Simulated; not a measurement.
# Ag6K2Se4, a composed functional: a self-consistent calculation at fixed positions

Program: an electronic-structure code (development build), plane waves with its own PAW datasets. The cell is strained, with displaced atoms. It was generated, and needn't be a real material.

## Input

Lengths are in Å, energies in eV and positions fractional. Keys for the starting density, mixing and convergence are left out.

```yaml
crystal:
  lattice:
    - [-0.005874, 4.356507, -0.01608]
    - [8.451285, -2.189382, -0.020412]
    - [3.870018, 0.023924, -7.965765]
  atoms:
    - { symbol: Ag, position: [0.68115, 0.38548, 0.582542] }
    - { symbol: Ag, position: [0.323176, 0.637287, 0.425991] }
    - { symbol: K, position: [0.115962, 0.273872, 0.951077] }
    - { symbol: K, position: [0.86308, 0.760768, 0.057003] }
    - { symbol: Ag, position: [0.654234, 0.195343, 0.337365] }
    - { symbol: Ag, position: [0.412143, 0.833775, 0.642665] }
    - { symbol: Se, position: [0.520483, 0.019901, 0.803938] }
    - { symbol: Se, position: [0.443609, 0.959933, 0.195576] }
    - { symbol: Se, position: [0.199896, 0.40164, 0.30255] }
    - { symbol: Se, position: [0.824505, 0.583023, 0.686148] }
    - { symbol: Ag, position: [0.102245, 0.104913, 0.57968] }
    - { symbol: Ag, position: [0.94356, 0.877829, 0.406649] }
kpoints:
  mp_grid: { grid: [4, 3, 3], shift: [0.5, 0.5, 0.5] }
magnetization:
  spin_polarized: false
scf:
  occupations: { method: fermi_dirac }
  lower_state_search: "off"
hamiltonian:
  pseudopotentials: { kind: paw }
  xc: { exchange: r2scan, correlation: pbesol }
basis:
  ecutwfc: 500
```

## Result

- Free energy: -70708.1953 eV per cell, -5892.3496 eV per atom (its zero depends on the PAW datasets)
- Energy extrapolated to zero smearing: -70708.1947 eV per cell
- Valence electrons: 196
- k-points at the start of the run: 18
- Spin: not polarised

Electrons near each atom are the smooth valence density's integral over a sphere (radii in Å: Ag 1.40, K 1.40, Se 1.40). The spheres may overlap, only waves up to 11 Å⁻¹ are summed, and the values aren't ionic charges.

| Atom | Electrons |
|---|---|
| Ag 1 | 18.17 |
| Ag 2 | 18.08 |
| K 3 | 7.82 |
| K 4 | 7.85 |
| Ag 5 | 18.02 |
| Ag 6 | 18.03 |
| Se 7 | 15.07 |
| Se 8 | 15.09 |
| Se 9 | 15.09 |
| Se 10 | 15.27 |
| Ag 11 | 18.05 |
| Ag 12 | 18.09 |

Long-wave Fourier components of the smooth valence density, as its integral over the cell times exp(-iG·r), in electrons:

| h k l | d, Å | Re | Im |
|---|---|---|---|
| 0 0 1 | 7.952 | -67.7 | -2.52 |
| 0 1 0 | 7.587 | 20.3 | 2.60 |
| 0 1 1 | 7.332 | 1.54 | -3.47 |
| 0 1 -1 | 4.575 | 14.3 | -2.23 |
| 0 1 2 | 4.409 | 1.32 | 4.36 |
| 0 2 1 | 4.221 | 13.1 | 12.7 |
| 1 -1 0 | 4.194 | -22.0 | -3.46 |
| 1 0 0 | 4.181 | -14.5 | -2.12 |
| 0 0 2 | 3.976 | -8.88 | -2.86 |
| 1 0 1 | 3.913 | -15.6 | -2.74 |
| 1 -1 -1 | 3.898 | -21.9 | 6.09 |
| 0 2 0 | 3.793 | 7.19 | 10.4 |
| 0 2 2 | 3.666 | -16.3 | -13.4 |
| 1 -1 1 | 3.546 | 17.1 | 2.78 |

This state isn't known to be the ground state.
